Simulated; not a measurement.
# Rb4K2F11PV2, a composed functional: a self-consistent calculation at fixed positions

Program: an electronic-structure code (development build), plane waves with its own PAW datasets. The cell is a crystal's, with a point defect. It was generated, and needn't be a real material.

## Input

Lengths are in Å, energies in eV and positions fractional. Keys for the starting density, mixing and convergence are left out.

```yaml
crystal:
  lattice:
    - [-4.417615, 8.906311, 4.504628]
    - [4.625822, 0.011471, 4.689894]
    - [4.528832, 4.454533, 0.108462]
  atoms:
    - { symbol: Rb, position: [0.131556, 0.386545, 0.252158] }
    - { symbol: Rb, position: [0.634531, 0.895538, 0.253573] }
    - { symbol: Rb, position: [0.389641, 0.091821, 0.799163] }
    - { symbol: Rb, position: [0.860661, 0.632423, 0.749954] }
    - { symbol: K, position: [0.226006, 0.751095, 0.531847] }
    - { symbol: K, position: [0.753644, 0.248073, 0.50059] }
    - { symbol: F, position: [0.398212, 0.62776, 0.160586] }
    - { symbol: F, position: [0.909241, 0.094756, 0.245348] }
    - { symbol: F, position: [0.095111, 0.865449, 0.192169] }
    - { symbol: F, position: [0.615002, 0.381878, 0.228807] }
    - { symbol: F, position: [0.094366, 0.874782, 0.809755] }
    - { symbol: F, position: [0.618936, 0.395684, 0.775114] }
    - { symbol: P, position: [0.372256, 0.589543, 0.756056] }
    - { symbol: F, position: [0.870351, 0.125187, 0.772666] }
    - { symbol: F, position: [0.092689, 0.336128, 0.796662] }
    - { symbol: F, position: [0.615884, 0.837875, 0.773919] }
    - { symbol: F, position: [0.402912, 0.197053, 0.195534] }
    - { symbol: F, position: [0.896455, 0.68464, 0.187732] }
    - { symbol: V, position: [0.00229, 0.024721, 0.99102] }
    - { symbol: V, position: [0.530594, 0.536838, 0.999266] }
kpoints:
  mp_grid: { grid: [2, 3, 4], shift: [0.5, 0.0, 0.5] }
magnetization:
  spin_polarized: false
scf:
  occupations: { method: fermi_dirac }
  lower_state_search: "off"
hamiltonian:
  pseudopotentials: { kind: paw }
  xc: { exchange: { slater: 0.44, pbe: 0.56 }, correlation: vwn5 }
total_charge: 1
basis:
  ecutwfc: 420
```

## Result

- Free energy: -31517.7565 eV per cell, -1575.8878 eV per atom (its zero depends on the PAW datasets)
- Energy extrapolated to zero smearing: -31517.4621 eV per cell
- Valence electrons: 161
- k-points at the start of the run: 12
- Spin: not polarised

Electrons near each atom are the smooth valence density's integral over a sphere (radii in Å: Rb 1.40, K 1.40, F 0.96, P 1.39, V 1.40). The spheres may overlap, only waves up to 11 Å⁻¹ are summed, and the values aren't ionic charges.

| Atom | Electrons |
|---|---|
| Rb 1 | 7.44 |
| Rb 2 | 7.44 |
| Rb 3 | 7.45 |
| Rb 4 | 7.43 |
| K 5 | 8.04 |
| K 6 | 7.96 |
| F 7 | 6.71 |
| F 8 | 6.70 |
| F 9 | 6.74 |
| F 10 | 6.73 |
| F 11 | 6.70 |
| F 12 | 6.67 |
| P 13 | 4.33 |
| F 14 | 6.68 |
| F 15 | 6.70 |
| F 16 | 6.74 |
| F 17 | 6.65 |
| F 18 | 6.67 |
| V 19 | 13.12 |
| V 20 | 13.29 |

Long-wave Fourier components of the smooth valence density, as its integral over the cell times exp(-iG·r), in electrons:

| h k l | d, Å | Re | Im |
|---|---|---|---|
| 1 0 0 | 10.294 | 4.13 | 7.24 |
| 0 1 0 | 5.570 | 2.46 | 1.06 |
| 0 1 1 | 5.522 | 0.17 | 4.72 |
| 1 0 1 | 5.367 | -3.38 | -1.11 |
| 1 1 1 | 5.304 | 22.1 | -6.30 |
| 1 -1 0 | 5.286 | 18.0 | -1.58 |
| 2 0 0 | 5.147 | 22.9 | -8.74 |
| 0 0 1 | 5.141 | 27.8 | 0.38 |
| 1 1 0 | 4.586 | 33.2 | 0.34 |
| 1 -1 -1 | 4.522 | 34.0 | 1.78 |
| 2 0 1 | 4.451 | 38.9 | -5.28 |
| 2 1 1 | 4.182 | 0.99 | 6.47 |
| 2 -1 0 | 4.144 | 0.04 | 7.18 |
| 1 0 -1 | 4.088 | 1.70 | -4.32 |

This state isn't known to be the ground state.
